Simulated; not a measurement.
# Os2LuSi2, r2SCAN: a self-consistent calculation at fixed positions

Program: an electronic-structure code (development build), plane waves with its own PAW datasets. The cell is strained, with displaced atoms. It was generated, and needn't be a real material.

## Input

Lengths are in Å, energies in eV and positions fractional. Keys for the starting density, mixing and convergence are left out.

```yaml
crystal:
  lattice:
    - [-0.071263, 4.020633, -0.000884]
    - [3.819718, -0.071263, 0.038156]
    - [1.829894, 1.975712, -4.690437]
  atoms:
    - { symbol: Os, position: [0.793334, 0.24456, 0.494995] }
    - { symbol: Os, position: [0.234254, 0.839388, 0.509058] }
    - { symbol: Lu, position: [0.972552, 0.024351, 0.008014] }
    - { symbol: Si, position: [0.337316, 0.397865, 0.221059] }
    - { symbol: Si, position: [0.636666, 0.606713, 0.729627] }
kpoints:
  mp_grid: { grid: [5, 5, 4], shift: [0.0, 0.0, 0.5] }
magnetization:
  spin_polarized: false
scf:
  occupations: { method: fermi_dirac, width: 0.025 }
  lower_state_search: "off"
hamiltonian:
  pseudopotentials: { kind: paw }
  xc: r2scan
basis:
  ecutwfc: 500
```

## Result

- Free energy: -38816.9676 eV per cell, -7763.3935 eV per atom (its zero depends on the PAW datasets)
- Energy extrapolated to zero smearing: -38816.9641 eV per cell
- Valence electrons: 65
- k-points at the start of the run: 50
- Spin: not polarised

Electrons near each atom are the smooth valence density's integral over a sphere (radii in Å: Os 1.40, Lu 1.40, Si 1.40). The spheres may overlap, only waves up to 11 Å⁻¹ are summed, and the values aren't ionic charges.

| Atom | Electrons |
|---|---|
| Os 1 | 15.88 |
| Os 2 | 15.73 |
| Lu 3 | 23.06 |
| Si 4 | 4.92 |
| Si 5 | 4.92 |

Long-wave Fourier components of the smooth valence density, as its integral over the cell times exp(-iG·r), in electrons:

| h k l | d, Å | Re | Im |
|---|---|---|---|
| 0 0 1 | 4.708 | -4.17 | -0.71 |
| 1 0 0 | 3.696 | 20.9 | 2.78 |
| 1 0 1 | 3.696 | 13.1 | 1.96 |
| 0 1 0 | 3.562 | 22.1 | -4.50 |
| 0 1 1 | 3.514 | 9.44 | -2.12 |
| 1 -1 0 | 2.819 | 2.53 | 2.77 |
| 1 1 1 | 2.719 | 2.55 | 5.78 |
| 1 0 -1 | 2.474 | 12.3 | 3.55 |
| 1 0 2 | 2.474 | 17.1 | 1.16 |
| 0 1 -1 | 2.448 | 12.1 | -0.69 |
| 1 -1 1 | 2.434 | 27.3 | 6.26 |
| 1 -1 -1 | 2.404 | 25.3 | 7.70 |
| 0 1 2 | 2.402 | 20.0 | -4.99 |
| 1 1 0 | 2.369 | 27.2 | -4.44 |

This state isn't known to be the ground state.
